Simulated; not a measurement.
# RbZn4H3, r2SCAN: a self-consistent calculation at fixed positions

Program: an electronic-structure code (development build), plane waves with its own PAW datasets. The cell is a known structure type with other elements put in, at an estimated volume. It was generated, and needn't be a real material.

## Input

Lengths are in Å, energies in eV and positions fractional. Keys for the starting density, mixing and convergence are left out.

```yaml
crystal:
  lattice:
    - [3.805976, 0.0, 0.0]
    - [0.0, 3.805976, 0.0]
    - [0.0, 0.0, 9.447879]
  atoms:
    - { symbol: Rb, position: [0.0, 0.0, 0.5] }
    - { symbol: Zn, position: [0.0, 0.5, 0.15912] }
    - { symbol: Zn, position: [0.5, 0.0, 0.15912] }
    - { symbol: Zn, position: [0.0, 0.5, 0.84088] }
    - { symbol: Zn, position: [0.5, 0.0, 0.84088] }
    - { symbol: H, position: [0.5, 0.5, 0.29233] }
    - { symbol: H, position: [0.5, 0.5, 0.70767] }
    - { symbol: H, position: [0.0, 0.0, 0.0] }
kpoints:
  mp_grid: { grid: [5, 5, 2], shift: [0.0, 0.0, 0.0] }
magnetization:
  spin_polarized: false
scf:
  occupations: { method: fermi_dirac, width: 0.0346 }
  lower_state_search: "off"
hamiltonian:
  pseudopotentials: { kind: paw }
  xc: r2scan
basis:
  ecutwfc: 500
```

## Result

- Free energy: -16624.4222 eV per cell, -2078.0528 eV per atom (its zero depends on the PAW datasets)
- Energy extrapolated to zero smearing: -16624.4164 eV per cell
- Valence electrons: 60
- k-points at the start of the run: 12
- Spin: not polarised

Electrons near each atom are the smooth valence density's integral over a sphere (radii in Å: Rb 1.40, Zn 1.40, H 0.66). The spheres may overlap, only waves up to 11 Å⁻¹ are summed, and the values aren't ionic charges.

| Atom | Electrons |
|---|---|
| Rb 1 | 7.48 |
| Zn 2 | 11.08 |
| Zn 3 | 11.08 |
| Zn 4 | 11.08 |
| Zn 5 | 11.08 |
| H 6 | 0.55 |
| H 7 | 0.55 |
| H 8 | 0.52 |

Long-wave Fourier components of the smooth valence density, as its integral over the cell times exp(-iG·r), in electrons:

| h k l | d, Å | Re | Im |
|---|---|---|---|
| 0 0 1 | 9.448 | 17.2 | 0.00 |
| 0 0 2 | 4.724 | -11.5 | 0.00 |
| 0 1 0 | 3.806 | 4.56 | 0.00 |
| 1 0 0 | 3.806 | 4.56 | 0.00 |
| 0 1 1 | 3.530 | -3.76 | 0.00 |
| 0 1 -1 | 3.530 | -3.76 | 0.00 |
| 1 0 1 | 3.530 | -3.76 | 0.00 |
| 1 0 -1 | 3.530 | -3.76 | 0.00 |
| 0 0 3 | 3.149 | -36.7 | 0.00 |
| 0 1 2 | 2.964 | 5.89 | 0.00 |
| 0 1 -2 | 2.964 | 5.89 | 0.00 |
| 1 0 2 | 2.964 | 5.89 | 0.00 |
| 1 0 -2 | 2.964 | 5.89 | 0.00 |
| 1 1 0 | 2.691 | -26.1 | 0.00 |

This state isn't known to be the ground state.
